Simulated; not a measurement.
# GeBa2N4, PBE: a self-consistent calculation at fixed positions

Program: an electronic-structure code (development build), plane waves with its own PAW datasets. The cell is a slab in vacuum. It was generated, and needn't be a real material.

## Input

Lengths are in Å, energies in eV and positions fractional. Keys for the starting density, mixing and convergence are left out.

```yaml
crystal:
  lattice:
    - [3.944612, 0.0, 0.0]
    - [-0.223217, 4.146648, 0.0]
    - [0.0, 0.0, 18.54548]
  atoms:
    - { symbol: Ge, position: [0.22748, 0.199319, 0.177804] }
    - { symbol: Ba, position: [0.744055, 0.680613, 0.286065] }
    - { symbol: Ba, position: [0.731982, 0.755504, 0.074805] }
    - { symbol: "N", position: [0.215005, 0.738183, 0.183445] }
    - { symbol: "N", position: [0.742482, 0.195926, 0.187772] }
    - { symbol: "N", position: [0.246005, 0.249988, 0.057801] }
    - { symbol: "N", position: [0.188291, 0.222026, 0.292137] }
kpoints:
  mp_grid: { grid: [5, 4, 1], shift: [0.5, 0.5, 0.0] }
magnetization:
  spin_polarized: false
scf:
  occupations: { method: fermi_dirac }
  lower_state_search: "off"
hamiltonian:
  pseudopotentials: { kind: paw }
  xc: pbe
basis:
  ecutwfc: 420
```

## Result

- Free energy: -17726.2768 eV per cell, -2532.3253 eV per atom (its zero depends on the PAW datasets)
- Energy extrapolated to zero smearing: -17726.1296 eV per cell
- Valence electrons: 54
- k-points at the start of the run: 10
- Spin: not polarised

Electrons near each atom are the smooth valence density's integral over a sphere (radii in Å: Ge 1.40, Ba 1.40, N 1.02). The spheres may overlap, only waves up to 11 Å⁻¹ are summed, and the values aren't ionic charges.

| Atom | Electrons |
|---|---|
| Ge 1 | 13.63 |
| Ba 2 | 7.45 |
| Ba 3 | 7.43 |
| N 4 | 4.71 |
| N 5 | 4.73 |
| N 6 | 4.48 |
| N 7 | 4.51 |

Long-wave Fourier components of the smooth valence density, as its integral over the cell times exp(-iG·r), in electrons:

| h k l | d, Å | Re | Im |
|---|---|---|---|
| 0 0 1 | 18.546 | 19.8 | -41.9 |
| 0 0 2 | 9.273 | -18.2 | -21.6 |
| 0 0 3 | 6.182 | -9.47 | 3.43 |
| 0 0 4 | 4.636 | 1.40 | 0.92 |
| 0 1 0 | 4.147 | 3.16 | -8.29 |
| 0 1 1 | 4.047 | -5.11 | -6.22 |
| 0 1 -1 | 4.047 | 9.82 | -0.88 |
| 1 0 0 | 3.939 | 3.12 | -8.37 |
| 1 0 1 | 3.853 | -7.19 | -7.31 |
| 1 0 -1 | 3.853 | 7.51 | -1.17 |
| 0 1 2 | 3.785 | -7.64 | 1.37 |
| 0 1 -2 | 3.785 | 4.79 | 9.41 |
| 0 0 5 | 3.709 | 2.55 | -0.07 |
| 1 0 2 | 3.625 | -9.95 | 4.22 |

This state isn't known to be the ground state.
